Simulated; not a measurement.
# BeCo, LDA: a self-consistent calculation at fixed positions

Program: an electronic-structure code (development build), plane waves with its own PAW datasets. The cell is strained, with displaced atoms. It was generated, and needn't be a real material.

## Input

Lengths are in Å, energies in eV and positions fractional. Keys for the starting density, mixing and convergence are left out.

```yaml
crystal:
  lattice:
    - [2.649103, 0.029947, 0.005131]
    - [0.029947, 2.558721, 0.019213]
    - [0.005131, 0.019213, 2.547913]
  atoms:
    - { symbol: Be, position: [0.993237, 0.973243, 0.054345] }
    - { symbol: Co, position: [0.461184, 0.394867, 0.457166] }
kpoints:
  mp_grid: { grid: [7, 7, 7], shift: [0.5, 0.5, 0.0] }
magnetization:
  spin_polarized: false
scf:
  occupations: { method: cold, width: 0.0237 }
  lower_state_search: "off"
hamiltonian:
  pseudopotentials: { kind: paw }
  xc: lda
basis:
  ecutwfc: 420
```

## Result

- Free energy: -5151.2665 eV per cell, -2575.6332 eV per atom (its zero depends on the PAW datasets)
- Energy extrapolated to zero smearing: -5151.2665 eV per cell
- Valence electrons: 19
- k-points at the start of the run: 172
- Spin: not polarised

Electrons near each atom are the smooth valence density's integral over a sphere (radii in Å: Be 1.31, Co 1.39). The spheres may overlap, only waves up to 11 Å⁻¹ are summed, and the values aren't ionic charges.

| Atom | Electrons |
|---|---|
| Be 1 | 2.92 |
| Co 2 | 17.33 |

Long-wave Fourier components of the smooth valence density, as its integral over the cell times exp(-iG·r), in electrons:

| h k l | d, Å | Re | Im |
|---|---|---|---|
| 1 0 0 | 2.649 | -11.0 | -2.84 |
| 0 1 0 | 2.558 | -8.68 | -7.04 |
| 0 0 1 | 2.548 | -10.7 | -3.24 |
| 1 1 0 | 1.861 | 5.52 | 6.99 |
| 1 0 1 | 1.839 | 7.67 | 4.31 |
| 1 0 -1 | 1.833 | 8.78 | -0.21 |
| 1 -1 0 | 1.819 | 7.97 | -3.52 |
| 0 1 1 | 1.819 | 5.20 | 6.96 |
| 0 1 -1 | 1.792 | 7.95 | 3.29 |
| 1 1 1 | 1.513 | -2.85 | -6.59 |
| 1 1 -1 | 1.493 | -5.72 | -4.21 |
| 1 -1 -1 | 1.486 | -5.48 | 4.41 |
| 1 -1 1 | 1.475 | -6.90 | 1.05 |
| 2 0 0 | 1.324 | 5.16 | 2.77 |

This state isn't known to be the ground state.
